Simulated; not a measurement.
# Cu2La2Se2O2, LDA with spin-orbit coupling: a self-consistent calculation at fixed positions

Program: an electronic-structure code (development build), plane waves with its own PAW datasets. The cell matches entry 1532344 of the Crystallography Open Database, at 0.980 times its volume per atom.

## Input

Lengths are in Å, energies in eV and positions fractional. Keys for the starting density, mixing and convergence are left out.

```yaml
crystal:
  lattice:
    - [4.039079, 0.0, 0.0]
    - [0.0, 4.039079, 0.0]
    - [0.0, 0.0, 8.736845]
  atoms:
    - { symbol: Cu, position: [0.25, 0.75, 0.5], spin: 1, spin_axis: [0.0, 0.0, 1.0] }
    - { symbol: Cu, position: [0.75, 0.25, 0.5], spin: 1, spin_axis: [0.0, 0.0, 1.0] }
    - { symbol: La, position: [0.25, 0.25, 0.1398] }
    - { symbol: La, position: [0.75, 0.75, 0.8602] }
    - { symbol: Se, position: [0.25, 0.25, 0.6698] }
    - { symbol: Se, position: [0.75, 0.75, 0.3302] }
    - { symbol: O, position: [0.25, 0.75, 0.0] }
    - { symbol: O, position: [0.75, 0.25, 0.0] }
kpoints:
  mp_grid: { grid: [5, 5, 2], shift: [0.0, 0.0, 0.5] }
magnetization:
  noncollinear: true
  spin_orbit: true
scf:
  occupations: { method: fermi_dirac, width: 0.0133 }
hamiltonian:
  pseudopotentials: { kind: paw_fr }
  xc: lda
basis:
  ecutwfc: 420
```

## Result

- Free energy: -37163.3729 eV per cell, -4645.4216 eV per atom (its zero depends on the PAW datasets)
- Energy extrapolated to zero smearing: -37163.3729 eV per cell
- Valence electrons: 104
- k-points at the start of the run: 6
- Spin: spinor wavefunctions, with every site's spin moment under 0.01 μB

Electrons near each atom are the smooth valence density's integral over a sphere (radii in Å: Cu 1.40, La 1.40, Se 1.40, O 0.95). The spheres may overlap, only waves up to 11 Å⁻¹ are summed, and the values aren't ionic charges.

| Atom | Electrons |
|---|---|
| Cu 1 | 18.48 |
| Cu 2 | 18.48 |
| La 3 | 8.34 |
| La 4 | 8.34 |
| Se 5 | 15.13 |
| Se 6 | 15.13 |
| O 7 | 5.70 |
| O 8 | 5.70 |

Long-wave Fourier components of the smooth valence density, as its integral over the cell times exp(-iG·r), in electrons:

| h k l | d, Å | Re | Im |
|---|---|---|---|
| 0 0 1 | 8.737 | -27.4 | 0.00 |
| 0 0 2 | 4.368 | 27.4 | 0.00 |
| 0 1 1 | 3.666 | 13.1 | 0.00 |
| 0 1 -1 | 3.666 | -13.1 | 0.00 |
| 1 0 1 | 3.666 | 13.1 | 0.00 |
| 1 0 -1 | 3.666 | -13.1 | 0.00 |
| 0 1 2 | 2.966 | -26.1 | 0.00 |
| 0 1 -2 | 2.966 | 26.1 | 0.00 |
| 1 0 2 | 2.966 | -26.1 | 0.00 |
| 1 0 -2 | 2.966 | 26.1 | 0.00 |
| 0 0 3 | 2.912 | -5.26 | 0.00 |
| 1 1 0 | 2.856 | 8.79 | 0.00 |
| 1 -1 0 | 2.856 | -8.79 | 0.00 |
| 1 1 1 | 2.715 | -13.8 | 0.00 |

This state isn't known to be the ground state.
